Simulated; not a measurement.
# TlO, HSE06: a self-consistent calculation at fixed positions

Program: an electronic-structure code (development build), plane waves with its own PAW datasets. The cell is a known structure type with other elements put in, then strained and with its atoms displaced. It was generated, and needn't be a real material.

## Input

Lengths are in Å, energies in eV and positions fractional. Keys for the starting density, mixing and convergence are left out.

```yaml
crystal:
  lattice:
    - [3.666421, -0.021269, -0.076959]
    - [-0.021269, 3.583804, -0.076042]
    - [-0.133395, -0.131805, 6.609935]
  atoms:
    - { symbol: Tl, position: [0.024341, 0.975104, 0.007473] }
    - { symbol: O, position: [0.50113, 0.505853, 0.489916] }
kpoints:
  mp_grid: { grid: [3, 4, 2], shift: [0, 0, 0] }
magnetization:
  spin_polarized: false
scf:
  occupations: { method: cold, width: 0.0681 }
hamiltonian:
  pseudopotentials: { kind: paw }
  xc: hse06
basis:
  ecutwfc: 420
```

## Result

The hybrid ran on the mesh above. Its free energy and density were then corrected to a 5×5×3 mesh, by adding the change that a PBE run showed between the two meshes.

- Free energy: -12007.8571 eV per cell, -6003.9286 eV per atom (its zero depends on the PAW datasets)
- Valence electrons: 19
- k-points at the start of the run: 14
- Spin: not polarised

Electrons near each atom are the smooth valence density's integral over a sphere (radii in Å: Tl 1.40, O 0.95). The spheres may overlap, only waves up to 11 Å⁻¹ are summed, and the values aren't ionic charges.

| Atom | Electrons |
|---|---|
| Tl 1 | 11.06 |
| O 2 | 5.17 |

Long-wave Fourier components of the smooth valence density, as its integral over the cell times exp(-iG·r), in electrons:

| h k l | d, Å | Re | Im |
|---|---|---|---|
| 0 0 1 | 6.601 | 5.01 | -0.89 |
| 1 0 0 | 3.664 | 3.21 | -1.22 |
| 0 1 0 | 3.581 | 3.05 | 1.43 |
| 0 0 2 | 3.301 | 12.2 | -0.13 |
| 1 0 -1 | 3.261 | 12.0 | -1.13 |
| 0 1 -1 | 3.204 | 11.7 | 1.02 |
| 1 0 1 | 3.148 | 11.6 | -1.18 |
| 0 1 1 | 3.095 | 11.5 | 0.91 |
| 1 -1 0 | 2.578 | 9.40 | -1.65 |
| 1 1 0 | 2.545 | 9.48 | -0.14 |
| 1 0 -2 | 2.505 | 2.05 | 0.14 |
| 0 1 -2 | 2.479 | 1.82 | 1.96 |
| 1 1 -1 | 2.422 | 1.76 | 0.65 |
| 1 0 2 | 2.403 | 1.74 | -1.71 |

This state isn't known to be the ground state.
